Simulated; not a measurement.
# B2Co6Y6, r2SCAN: a self-consistent calculation at fixed positions

Program: an electronic-structure code (development build), plane waves with its own PAW datasets. The cell is a known structure type with other elements put in, at an estimated volume. It was generated, and needn't be a real material.

## Input

Lengths are in Å, energies in eV and positions fractional. Keys for the starting density, mixing and convergence are left out.

```yaml
crystal:
  lattice:
    - [3.962709, 0.0, 0.0]
    - [1.981354, -4.888115, 0.0]
    - [0.0, 0.0, -12.580489]
  atoms:
    - { symbol: B, position: [0.0, 0.0, 0.0] }
    - { symbol: B, position: [0.0, 0.0, 0.5] }
    - { symbol: Co, position: [0.6912, 0.6176, 0.75] }
    - { symbol: Co, position: [0.3088, 0.3824, 0.25] }
    - { symbol: "Y", position: [0.0017, 0.9966, 0.75] }
    - { symbol: "Y", position: [0.9983, 0.0034, 0.25] }
    - { symbol: Co, position: [0.5714, 0.8572, 0.9114] }
    - { symbol: Co, position: [0.4286, 0.1428, 0.4114] }
    - { symbol: Co, position: [0.4286, 0.1428, 0.0886] }
    - { symbol: Co, position: [0.5714, 0.8572, 0.5886] }
    - { symbol: "Y", position: [0.289, 0.422, 0.8959] }
    - { symbol: "Y", position: [0.711, 0.578, 0.3959] }
    - { symbol: "Y", position: [0.711, 0.578, 0.1041] }
    - { symbol: "Y", position: [0.289, 0.422, 0.6041] }
kpoints:
  mp_grid: { grid: [5, 4, 2], shift: [0.5, 0.5, 0.0] }
magnetization:
  spin_polarized: false
scf:
  occupations: { method: fermi_dirac }
  lower_state_search: "off"
hamiltonian:
  pseudopotentials: { kind: paw }
  xc: r2scan
basis:
  ecutwfc: 500
```

## Result

- Free energy: -54259.9232 eV per cell, -3875.7088 eV per atom (its zero depends on the PAW datasets)
- Energy extrapolated to zero smearing: -54259.6804 eV per cell
- Valence electrons: 174
- k-points at the start of the run: 20
- Spin: not polarised

Electrons near each atom are the smooth valence density's integral over a sphere (radii in Å: B 1.15, Co 1.39, Y 1.40). The spheres may overlap, only waves up to 11 Å⁻¹ are summed, and the values aren't ionic charges.

| Atom | Electrons |
|---|---|
| B 1 | 2.39 |
| B 2 | 2.39 |
| Co 3 | 16.88 |
| Co 4 | 16.88 |
| Y 5 | 9.00 |
| Y 6 | 9.00 |
| Co 7 | 16.82 |
| Co 8 | 16.82 |
| Co 9 | 16.82 |
| Co 10 | 16.82 |
| Y 11 | 8.95 |
| Y 12 | 8.95 |
| Y 13 | 8.95 |
| Y 14 | 8.95 |

Long-wave Fourier components of the smooth valence density, as its integral over the cell times exp(-iG·r), in electrons:

| h k l | d, Å | Re | Im |
|---|---|---|---|
| 0 0 2 | 6.290 | -7.37 | 0.00 |
| 0 1 0 | 4.888 | 7.61 | 0.00 |
| 0 1 1 | 4.556 | -36.2 | 0.00 |
| 0 1 -1 | 4.556 | 36.2 | 0.00 |
| 0 1 2 | 3.860 | 20.6 | 0.00 |
| 0 1 -2 | 3.860 | 20.6 | 0.00 |
| 1 0 0 | 3.672 | -49.8 | 0.00 |
| 1 1 0 | 3.672 | -49.8 | 0.00 |
| 1 0 1 | 3.525 | -23.2 | 0.00 |
| 1 0 -1 | 3.525 | 23.2 | 0.00 |
| 1 1 1 | 3.525 | 23.2 | 0.00 |
| 1 1 -1 | 3.525 | -23.2 | 0.00 |
| 0 1 3 | 3.183 | -13.0 | 0.00 |
| 0 1 -3 | 3.183 | 13.0 | 0.00 |

This state isn't known to be the ground state.
